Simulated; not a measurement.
# S2Au3Cs, r2SCAN: a self-consistent calculation at fixed positions

Program: an electronic-structure code (development build), plane waves with its own PAW datasets. The cell is a known structure type with other elements put in, at an estimated volume, with no exact symmetry. It was generated, and needn't be a real material.

## Input

Lengths are in Å, energies in eV and positions fractional. Keys for the starting density, mixing and convergence are left out.

```yaml
crystal:
  lattice:
    - [6.02998309, -0.10011838, 0.07220103]
    - [-3.10169639, 5.38868167, 0.04399612]
    - [0.05923457, 0.07587728, 5.33420042]
  atoms:
    - { symbol: S, position: [0.657812, 0.340437, 0.291217] }
    - { symbol: S, position: [0.335565, 0.67214, 0.712794] }
    - { symbol: Au, position: [0.517855, 0.00391, 0.003209] }
    - { symbol: Au, position: [0.97644, 0.478483, 0.0124] }
    - { symbol: Au, position: [0.501571, 0.510876, 0.989434] }
    - { symbol: Cs, position: [0.008831, 0.018088, 0.501346] }
kpoints:
  mp_grid: { grid: [4, 4, 4], shift: [0.5, 0.0, 0.5] }
magnetization:
  spin_polarized: false
scf:
  occupations: { method: fermi_dirac }
  lower_state_search: "off"
hamiltonian:
  pseudopotentials: { kind: paw }
  xc: r2scan
basis:
  ecutwfc: 500
```

## Result

- Free energy: -46991.1656 eV per cell, -7831.8609 eV per atom (its zero depends on the PAW datasets)
- Energy extrapolated to zero smearing: -46991.1656 eV per cell
- Valence electrons: 78
- k-points at the start of the run: 32
- Spin: not polarised

Electrons near each atom are the smooth valence density's integral over a sphere (radii in Å: S 1.32, Au 1.40, Cs 1.40). The spheres may overlap, only waves up to 11 Å⁻¹ are summed, and the values aren't ionic charges.

| Atom | Electrons |
|---|---|
| S 1 | 5.60 |
| S 2 | 5.50 |
| Au 3 | 17.90 |
| Au 4 | 18.05 |
| Au 5 | 17.97 |
| Cs 6 | 6.67 |

Long-wave Fourier components of the smooth valence density, as the integral over the cell of the density times exp(-iG·r), in electrons:

| h k l | d, Å | Re | Im |
|---|---|---|---|
| 0 1 0 | 5.335 | -14.6 | -1.97 |
| 0 0 1 | 5.331 | 39.9 | -0.43 |
| 1 -1 0 | 5.324 | -14.4 | 2.25 |
| 1 0 0 | 5.174 | -15.0 | 3.87 |
| 0 1 1 | 3.829 | -23.4 | -0.60 |
| 1 0 1 | 3.779 | -11.4 | 2.35 |
| 1 -1 1 | 3.779 | -23.4 | 3.66 |
| 1 -1 -1 | 3.756 | -11.2 | -0.21 |
| 0 1 -1 | 3.716 | -10.8 | -0.87 |
| 1 0 -1 | 3.650 | -22.6 | 5.38 |
| 1 -2 0 | 3.109 | -3.54 | -1.16 |
| 1 1 0 | 3.019 | -3.14 | -3.22 |
| 2 -1 0 | 3.013 | -3.74 | -4.38 |
| 1 -2 -1 | 2.702 | -14.2 | -1.18 |

This state isn't known to be the ground state.
